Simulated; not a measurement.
# La3S8Cu4, BLYP: a self-consistent calculation at fixed positions

Program: an electronic-structure code (development build), plane waves with its own PAW datasets. The cell is a crystal's, with a point defect. It was generated, and needn't be a real material.

## Input

Lengths are in Å, energies in eV and positions fractional. Keys for the starting density, mixing and convergence are left out.

```yaml
crystal:
  lattice:
    - [6.629773, 0.002836, 0.009273]
    - [0.003133, 7.37329, 0.029534]
    - [-1.044075, 0.027204, 6.94401]
  atoms:
    - { symbol: La, position: [0.832398, 0.029645, 0.170943], spin: 0.0 }
    - { symbol: La, position: [0.202654, 0.575022, 0.299218], spin: 0.0 }
    - { symbol: La, position: [0.809259, 0.45613, 0.699154], spin: 0.0 }
    - { symbol: S, position: [0.412465, 0.626196, 0.727481], spin: 0.0 }
    - { symbol: S, position: [0.567085, 0.108255, 0.780119], spin: 0.0 }
    - { symbol: S, position: [0.582322, 0.385537, 0.277628], spin: 0.0 }
    - { symbol: S, position: [0.403935, 0.90727, 0.206055], spin: 0.0 }
    - { symbol: Cu, position: [0.390442, 0.142889, 0.443843], spin: 1.0 }
    - { symbol: Cu, position: [0.581395, 0.651495, 0.076257], spin: 1.0 }
    - { symbol: Cu, position: [0.630385, 0.869243, 0.571641], spin: 1.0 }
    - { symbol: Cu, position: [0.418824, 0.350138, 0.920859], spin: 1.0 }
    - { symbol: S, position: [0.102996, 0.244481, 0.512933], spin: 0.0 }
    - { symbol: S, position: [0.91145, 0.722581, 0.99559], spin: 0.0 }
    - { symbol: S, position: [0.919368, 0.768443, 0.487907], spin: 0.0 }
    - { symbol: S, position: [0.05984, 0.260168, 0.99846], spin: 0.0 }
kpoints:
  mp_grid: { grid: [3, 3, 3], shift: [0.0, 0.0, 0.5] }
magnetization:
  spin_polarized: true
scf:
  occupations: { method: fermi_dirac }
hamiltonian:
  pseudopotentials: { kind: paw }
  xc: blyp
basis:
  ecutwfc: 420
```

## Result

- Free energy: -52612.6302 eV per cell, -3507.5087 eV per atom (its zero depends on the PAW datasets)
- Energy extrapolated to zero smearing: -52612.4156 eV per cell
- Valence electrons: 157
- k-points at the start of the run: 14
- Spin: collinear, with every site's spin moment under 0.01 μB

Electrons near each atom are the smooth valence density's integral over a sphere (radii in Å: La 1.40, S 1.32, Cu 1.40). The spheres may overlap, only waves up to 11 Å⁻¹ are summed, and the values aren't ionic charges.

| Atom | Electrons |
|---|---|
| La 1 | 8.21 |
| La 2 | 8.18 |
| La 3 | 8.17 |
| S 4 | 5.27 |
| S 5 | 5.31 |
| S 6 | 5.34 |
| S 7 | 5.29 |
| Cu 8 | 18.57 |
| Cu 9 | 18.49 |
| Cu 10 | 18.48 |
| Cu 11 | 18.40 |
| S 12 | 5.35 |
| S 13 | 5.44 |
| S 14 | 5.41 |
| S 15 | 5.34 |

Long-wave Fourier components of the smooth valence density, as its integral over the cell times exp(-iG·r), in electrons:

| h k l | d, Å | Re | Im |
|---|---|---|---|
| 0 1 0 | 7.373 | -4.90 | -1.01 |
| 0 0 1 | 6.945 | -1.67 | -5.39 |
| 1 0 0 | 6.557 | -46.9 | 8.12 |
| 1 0 -1 | 5.163 | 5.06 | 6.69 |
| 0 1 1 | 5.076 | -22.9 | -4.94 |
| 0 1 -1 | 5.035 | -35.9 | 6.14 |
| 1 1 0 | 4.905 | -28.7 | 8.12 |
| 1 -1 0 | 4.895 | 27.6 | 5.05 |
| 1 0 1 | 4.452 | -10.6 | -0.79 |
| 1 -1 -1 | 4.238 | 23.2 | 4.78 |
| 1 1 -1 | 4.221 | 35.2 | 4.52 |
| 1 1 1 | 3.822 | 27.6 | -8.83 |
| 1 -1 1 | 3.800 | 23.5 | 2.92 |
| 0 2 0 | 3.687 | -13.2 | -3.36 |

This state isn't known to be the ground state.
